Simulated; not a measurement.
# RhO, r2SCAN +U: a self-consistent calculation at fixed positions

Program: an electronic-structure code (development build), plane waves with its own PAW datasets. The cell is a known structure type with other elements put in, then strained and with its atoms displaced. It was generated, and needn't be a real material.

## Input

Lengths are in Å, energies in eV and positions fractional. Keys for the starting density, mixing and convergence are left out.

```yaml
crystal:
  lattice:
    - [0.137522, 2.094128, 2.145573]
    - [2.219449, 0.035108, 2.247987]
    - [2.234084, 2.211177, 0.020473]
  atoms:
    - { symbol: Rh, position: [0.038967, 0.00495, 0.928778] }
    - { symbol: O, position: [0.499631, 0.535016, 0.449922] }
kpoints:
  mp_grid: { grid: [8, 7, 7], shift: [0.0, 0.5, 0.5] }
magnetization:
  spin_polarized: false
scf:
  occupations: { method: gaussian, width: 0.0232 }
  lower_state_search: "off"
hamiltonian:
  pseudopotentials: { kind: paw }
  xc: r2scan
  hubbard: { projectors: atomic, sites: [{ species: Rh, l: d, u_eff: 3.49 }] }
basis:
  ecutwfc: 500
```

## Result

- Free energy: -6979.4036 eV per cell, -3489.7018 eV per atom (its zero depends on the PAW datasets)
- Energy extrapolated to zero smearing: -6979.4034 eV per cell
- Valence electrons: 23
- k-points at the start of the run: 197
- Spin: not polarised

Electrons near each atom are the smooth valence density's integral over a sphere (radii in Å: Rh 1.40, O 0.95). The spheres may overlap, only waves up to 11 Å⁻¹ are summed, and the values aren't ionic charges.

| Atom | Electrons |
|---|---|
| Rh 1 | 16.43 |
| O 2 | 5.71 |

Eigenvalues of the Hubbard occupation matrices (for one spin):

- Rh 1 4d: 0.56 0.64 0.99 0.99 0.99

Long-wave Fourier components of the smooth valence density, as its integral over the cell times exp(-iG·r), in electrons:

| h k l | d, Å | Re | Im |
|---|---|---|---|
| 1 1 1 | 2.566 | 5.28 | 1.22 |
| 0 0 1 | 2.535 | 4.59 | 2.78 |
| 0 1 0 | 2.509 | 5.33 | 0.57 |
| 1 0 0 | 2.356 | 4.56 | -2.06 |
| 1 1 0 | 2.183 | 10.6 | -2.79 |
| 0 1 1 | 2.151 | 10.1 | 3.36 |
| 1 0 1 | 2.130 | 10.3 | 2.50 |
| 1 2 1 | 1.579 | 6.31 | 0.36 |
| 1 1 2 | 1.571 | 5.39 | 3.33 |
| 0 1 -1 | 1.556 | 5.40 | -2.93 |
| 2 1 1 | 1.494 | 5.52 | -0.10 |
| 1 0 -1 | 1.489 | 4.56 | -2.93 |
| 1 -1 0 | 1.462 | 5.18 | -0.39 |
| 1 2 2 | 1.341 | 0.98 | 1.25 |

This state isn't known to be the ground state.
